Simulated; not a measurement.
# Tb2H6O6, r2SCAN: a self-consistent calculation at fixed positions

Program: an electronic-structure code (development build), plane waves with its own PAW datasets. The cell is a known structure type with other elements put in, at an estimated volume. It was generated, and needn't be a real material.

## Input

Lengths are in Å, energies in eV and positions fractional. Keys for the starting density, mixing and convergence are left out.

```yaml
crystal:
  lattice:
    - [6.383869, 0.0, 0.0]
    - [-3.191934, 5.528597, 0.0]
    - [0.0, 0.0, 3.632691]
  atoms:
    - { symbol: Tb, position: [0.33333, 0.66667, 0.25] }
    - { symbol: Tb, position: [0.66666, 0.33333, 0.75] }
    - { symbol: H, position: [0.29, 0.15, 0.25] }
    - { symbol: H, position: [0.14, 0.29, 0.75] }
    - { symbol: H, position: [0.85, 0.14, 0.25] }
    - { symbol: H, position: [0.71, 0.85, 0.75] }
    - { symbol: H, position: [0.86, 0.71, 0.25] }
    - { symbol: H, position: [0.15, 0.86, 0.75] }
    - { symbol: O, position: [0.3947, 0.3109, 0.25] }
    - { symbol: O, position: [0.0838, 0.3947, 0.75] }
    - { symbol: O, position: [0.6891, 0.0838, 0.25] }
    - { symbol: O, position: [0.6053, 0.6891, 0.75] }
    - { symbol: O, position: [0.9162, 0.6053, 0.25] }
    - { symbol: O, position: [0.3109, 0.9162, 0.75] }
kpoints:
  mp_grid: { grid: [3, 3, 5], shift: [0.0, 0.0, 0.0] }
magnetization:
  spin_polarized: false
scf:
  occupations: { method: methfessel_paxton, width: 0.0692 }
hamiltonian:
  pseudopotentials: { kind: paw }
  xc: r2scan
basis:
  ecutwfc: 500
```

## Result

- Free energy: -23421.7442 eV per cell, -1672.9817 eV per atom (its zero depends on the PAW datasets)
- Energy extrapolated to zero smearing: -23421.7442 eV per cell
- Valence electrons: 80
- k-points at the start of the run: 23 (the crystal's symmetry wasn't imposed)
- Spin: not polarised

Electrons near each atom are the smooth valence density's integral over a sphere (radii in Å: Tb 1.40, H 0.66, O 0.95). The spheres may overlap, only waves up to 11 Å⁻¹ are summed, and the values aren't ionic charges.

| Atom | Electrons |
|---|---|
| Tb 1 | 16.62 |
| Tb 2 | 16.62 |
| H 3 | 1.25 |
| H 4 | 1.25 |
| H 5 | 1.25 |
| H 6 | 1.25 |
| H 7 | 1.25 |
| H 8 | 1.25 |
| O 9 | 5.94 |
| O 10 | 5.94 |
| O 11 | 5.94 |
| O 12 | 5.94 |
| O 13 | 5.94 |
| O 14 | 5.94 |

Long-wave Fourier components of the smooth valence density, as its integral over the cell times exp(-iG·r), in electrons:

| h k l | d, Å | Re | Im |
|---|---|---|---|
| 0 1 0 | 5.529 | -17.7 | 0.00 |
| 1 0 0 | 5.529 | -17.7 | 0.00 |
| 1 -1 0 | 5.529 | -17.7 | 0.00 |
| 0 0 1 | 3.633 | -0.06 | 0.00 |
| 1 1 0 | 3.192 | 12.5 | 0.00 |
| 1 -2 0 | 3.192 | 12.5 | 0.00 |
| 2 -1 0 | 3.192 | 12.5 | 0.00 |
| 0 1 1 | 3.036 | 12.0 | 0.00 |
| 0 1 -1 | 3.036 | -11.9 | 0.00 |
| 1 0 1 | 3.036 | -11.9 | 0.00 |
| 1 0 -1 | 3.036 | 12.0 | 0.00 |
| 1 -1 1 | 3.036 | 12.0 | 0.00 |
| 1 -1 -1 | 3.036 | -11.9 | 0.00 |
| 0 2 0 | 2.764 | -12.1 | 0.00 |

This state isn't known to be the ground state.
